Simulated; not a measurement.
# Cu2As2O7, r2SCAN: a self-consistent calculation at fixed positions

Program: an electronic-structure code (development build), plane waves with its own PAW datasets. The cell is disordered. It was generated, and needn't be a real material.

## Input

Lengths are in Å, energies in eV and positions fractional. Keys for the starting density, mixing and convergence are left out.

```yaml
crystal:
  lattice:
    - [4.847292, -0.724273, -0.045246]
    - [0.989029, 6.008969, -0.334955]
    - [-0.609057, -0.708738, 4.888001]
  atoms:
    - { symbol: Cu, position: [0.587929, 0.135564, 0.869685] }
    - { symbol: Cu, position: [0.262574, 0.581299, 0.049121] }
    - { symbol: As, position: [0.327839, 0.035139, 0.315942] }
    - { symbol: As, position: [0.465847, 0.468342, 0.539835] }
    - { symbol: O, position: [0.858333, 0.523237, 0.326564] }
    - { symbol: O, position: [0.780653, 0.511056, 0.926936] }
    - { symbol: O, position: [0.681482, 0.817991, 0.098968] }
    - { symbol: O, position: [0.082433, 0.790227, 0.516] }
    - { symbol: O, position: [0.674353, 0.807806, 0.499022] }
    - { symbol: O, position: [0.899169, 0.212395, 0.388867] }
    - { symbol: O, position: [0.002149, 0.904069, 0.925504] }
kpoints:
  mp_grid: { grid: [4, 3, 4], shift: [0.0, 0.0, 0.5] }
magnetization:
  spin_polarized: false
scf:
  occupations: { method: cold, width: 0.0317 }
  lower_state_search: "off"
hamiltonian:
  pseudopotentials: { kind: paw }
  xc: r2scan
basis:
  ecutwfc: 500
```

## Result

- Free energy: -26940.7795 eV per cell, -2449.1618 eV per atom (its zero depends on the PAW datasets)
- Energy extrapolated to zero smearing: -26940.7796 eV per cell
- Valence electrons: 110
- k-points at the start of the run: 24
- Spin: not polarised

Electrons near each atom are the smooth valence density's integral over a sphere (radii in Å: Cu 1.40, As 1.40, O 0.95). The spheres may overlap, only waves up to 11 Å⁻¹ are summed, and the values aren't ionic charges.

| Atom | Electrons |
|---|---|
| Cu 1 | 17.93 |
| Cu 2 | 17.99 |
| As 3 | 13.56 |
| As 4 | 13.54 |
| O 5 | 5.25 |
| O 6 | 5.32 |
| O 7 | 5.27 |
| O 8 | 5.27 |
| O 9 | 5.31 |
| O 10 | 5.31 |
| O 11 | 5.28 |

Long-wave Fourier components of the smooth valence density, as its integral over the cell times exp(-iG·r), in electrons:

| h k l | d, Å | Re | Im |
|---|---|---|---|
| 0 1 0 | 5.957 | -3.24 | 4.34 |
| 1 0 0 | 4.872 | -19.6 | -2.23 |
| 0 0 1 | 4.832 | 7.26 | -6.93 |
| 0 1 -1 | 4.220 | -8.22 | 2.06 |
| 1 -1 0 | 3.787 | -9.30 | -5.59 |
| 1 1 0 | 3.756 | 5.91 | 19.1 |
| 1 0 -1 | 3.633 | 12.6 | 7.06 |
| 0 1 1 | 3.413 | 6.71 | 3.98 |
| 1 1 -1 | 3.340 | 18.2 | 11.4 |
| 1 0 1 | 3.259 | -13.3 | -9.09 |
| 1 -1 1 | 3.058 | -15.3 | 8.59 |
| 0 2 0 | 2.979 | 19.8 | -18.7 |
| 1 -1 -1 | 2.909 | -21.1 | 10.1 |
| 0 2 -1 | 2.819 | 4.58 | -13.5 |

This state isn't known to be the ground state.
